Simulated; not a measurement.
# Sr2Si2Ge2, HSE06: a self-consistent calculation at fixed positions

Program: an electronic-structure code (development build), plane waves with its own PAW datasets. The cell is a known structure type with other elements put in, at an estimated volume. It was generated, and needn't be a real material.

## Input

Lengths are in Å, energies in eV and positions fractional. Keys for the starting density, mixing and convergence are left out.

```yaml
crystal:
  lattice:
    - [4.394608, 0.0, 0.0]
    - [0.0, 4.394608, 0.0]
    - [0.0, 0.0, 7.512202]
  atoms:
    - { symbol: Sr, position: [0.0, 0.5, 0.168] }
    - { symbol: Sr, position: [0.5, 0.0, 0.832] }
    - { symbol: Si, position: [0.0, 0.0, 0.0] }
    - { symbol: Si, position: [0.5, 0.5, 0.0] }
    - { symbol: Ge, position: [0.0, 0.5, 0.708] }
    - { symbol: Ge, position: [0.5, 0.0, 0.292] }
kpoints:
  mp_grid: { grid: [3, 3, 1], shift: [0, 0, 0] }
magnetization:
  spin_polarized: false
scf:
  occupations: { method: fermi_dirac }
hamiltonian:
  pseudopotentials: { kind: paw }
  xc: hse06
basis:
  ecutwfc: 420
```

## Result

The hybrid ran on the mesh above. Its free energy and density were then corrected to a 4×4×3 mesh, by adding the change that a PBE run showed between the two meshes.

- Free energy: -16951.3442 eV per cell, -2825.2240 eV per atom (its zero depends on the PAW datasets)
- Valence electrons: 56
- k-points at the start of the run: 3
- Spin: not polarised

Electrons near each atom are the smooth valence density's integral over a sphere (radii in Å: Sr 1.40, Si 1.40, Ge 1.40). The spheres may overlap, only waves up to 11 Å⁻¹ are summed, and the values aren't ionic charges.

| Atom | Electrons |
|---|---|
| Sr 1 | 8.56 |
| Sr 2 | 8.56 |
| Si 3 | 3.53 |
| Si 4 | 3.53 |
| Ge 5 | 12.56 |
| Ge 6 | 12.56 |

Long-wave Fourier components of the smooth valence density, as its integral over the cell times exp(-iG·r), in electrons:

| h k l | d, Å | Re | Im |
|---|---|---|---|
| 0 0 1 | 7.512 | 8.33 | 0.00 |
| 0 1 1 | 3.793 | 0.00 | -10.6 |
| 0 1 -1 | 3.793 | 0.00 | 10.6 |
| 1 0 1 | 3.793 | 0.00 | 10.6 |
| 1 0 -1 | 3.793 | 0.00 | -10.6 |
| 0 0 2 | 3.756 | -21.1 | 0.00 |
| 1 1 0 | 3.107 | -26.7 | 0.00 |
| 1 -1 0 | 3.107 | -26.7 | 0.00 |
| 1 1 1 | 2.872 | 2.30 | 0.00 |
| 1 1 -1 | 2.872 | 2.30 | 0.00 |
| 1 -1 1 | 2.872 | 2.30 | 0.00 |
| 1 -1 -1 | 2.872 | 2.30 | 0.00 |
| 0 1 2 | 2.855 | 0.00 | 16.9 |
| 0 1 -2 | 2.855 | 0.00 | -16.9 |

This state isn't known to be the ground state.
